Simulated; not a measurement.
# Rb4Ga4H8, PBE: a self-consistent calculation at fixed positions

Program: an electronic-structure code (development build), plane waves with its own PAW datasets. The cell is strained, with displaced atoms. It was generated, and needn't be a real material.

## Input

Lengths are in Å, energies in eV and positions fractional. Keys for the starting density, mixing and convergence are left out.

```yaml
crystal:
  lattice:
    - [7.358842, 0.083978, 0.031992]
    - [0.050518, 4.453385, 0.049384]
    - [0.040975, 0.105146, 9.503049]
  atoms:
    - { symbol: Rb, position: [0.376814, 0.260733, 0.168692] }
    - { symbol: Rb, position: [0.095595, 0.763753, 0.665239] }
    - { symbol: Rb, position: [0.931007, 0.255126, 0.344921] }
    - { symbol: Rb, position: [0.626335, 0.771501, 0.810226] }
    - { symbol: Ga, position: [0.435323, 0.297313, 0.546061] }
    - { symbol: Ga, position: [0.061287, 0.75656, 0.013856] }
    - { symbol: Ga, position: [0.941726, 0.243371, 0.958497] }
    - { symbol: Ga, position: [0.585074, 0.778936, 0.456509] }
    - { symbol: H, position: [0.223291, 0.305203, 0.468032] }
    - { symbol: H, position: [0.259092, 0.723408, 0.968119] }
    - { symbol: H, position: [0.720375, 0.232132, 0.011807] }
    - { symbol: H, position: [0.792661, 0.712419, 0.49172] }
    - { symbol: H, position: [0.12929, 0.826593, 0.206931] }
    - { symbol: H, position: [0.39181, 0.264906, 0.7095] }
    - { symbol: H, position: [0.581676, 0.765137, 0.302589] }
    - { symbol: H, position: [0.918467, 0.28212, 0.798735] }
kpoints:
  mp_grid: { grid: [3, 4, 2], shift: [0.0, 0.5, 0.5] }
magnetization:
  spin_polarized: false
scf:
  occupations: { method: fermi_dirac }
  lower_state_search: "off"
hamiltonian:
  pseudopotentials: { kind: paw }
  xc: pbe
basis:
  ecutwfc: 420
```

## Result

- Free energy: -28330.7168 eV per cell, -1770.6698 eV per atom (its zero depends on the PAW datasets)
- Energy extrapolated to zero smearing: -28330.7167 eV per cell
- Valence electrons: 96
- k-points at the start of the run: 12
- Spin: not polarised

Electrons near each atom are the smooth valence density's integral over a sphere (radii in Å: Rb 1.40, Ga 1.40, H 0.66). The spheres may overlap, only waves up to 11 Å⁻¹ are summed, and the values aren't ionic charges.

| Atom | Electrons |
|---|---|
| Rb 1 | 7.45 |
| Rb 2 | 7.49 |
| Rb 3 | 7.47 |
| Rb 4 | 7.46 |
| Ga 5 | 12.25 |
| Ga 6 | 12.33 |
| Ga 7 | 12.43 |
| Ga 8 | 12.47 |
| H 9 | 0.66 |
| H 10 | 0.71 |
| H 11 | 0.65 |
| H 12 | 0.70 |
| H 13 | 0.61 |
| H 14 | 0.68 |
| H 15 | 0.74 |
| H 16 | 0.71 |

Long-wave Fourier components of the smooth valence density, as its integral over the cell times exp(-iG·r), in electrons:

| h k l | d, Å | Re | Im |
|---|---|---|---|
| 0 0 1 | 9.501 | -1.22 | 2.90 |
| 1 0 0 | 7.357 | 3.45 | -0.25 |
| 1 0 1 | 5.840 | 29.2 | -0.67 |
| 1 0 -1 | 5.794 | 32.4 | -3.03 |
| 0 0 2 | 4.750 | 26.5 | 3.43 |
| 0 1 0 | 4.452 | 0.09 | 0.19 |
| 0 1 1 | 4.066 | -5.11 | -0.97 |
| 1 0 2 | 4.006 | -15.7 | 6.03 |
| 0 1 -1 | 3.998 | 9.75 | -0.20 |
| 1 0 -2 | 3.976 | 22.1 | -4.50 |
| 1 1 0 | 3.848 | -1.74 | 2.39 |
| 1 -1 0 | 3.771 | 5.53 | 2.77 |
| 2 0 0 | 3.679 | 29.6 | -2.79 |
| 1 1 1 | 3.595 | 10.1 | 1.52 |

This state isn't known to be the ground state.
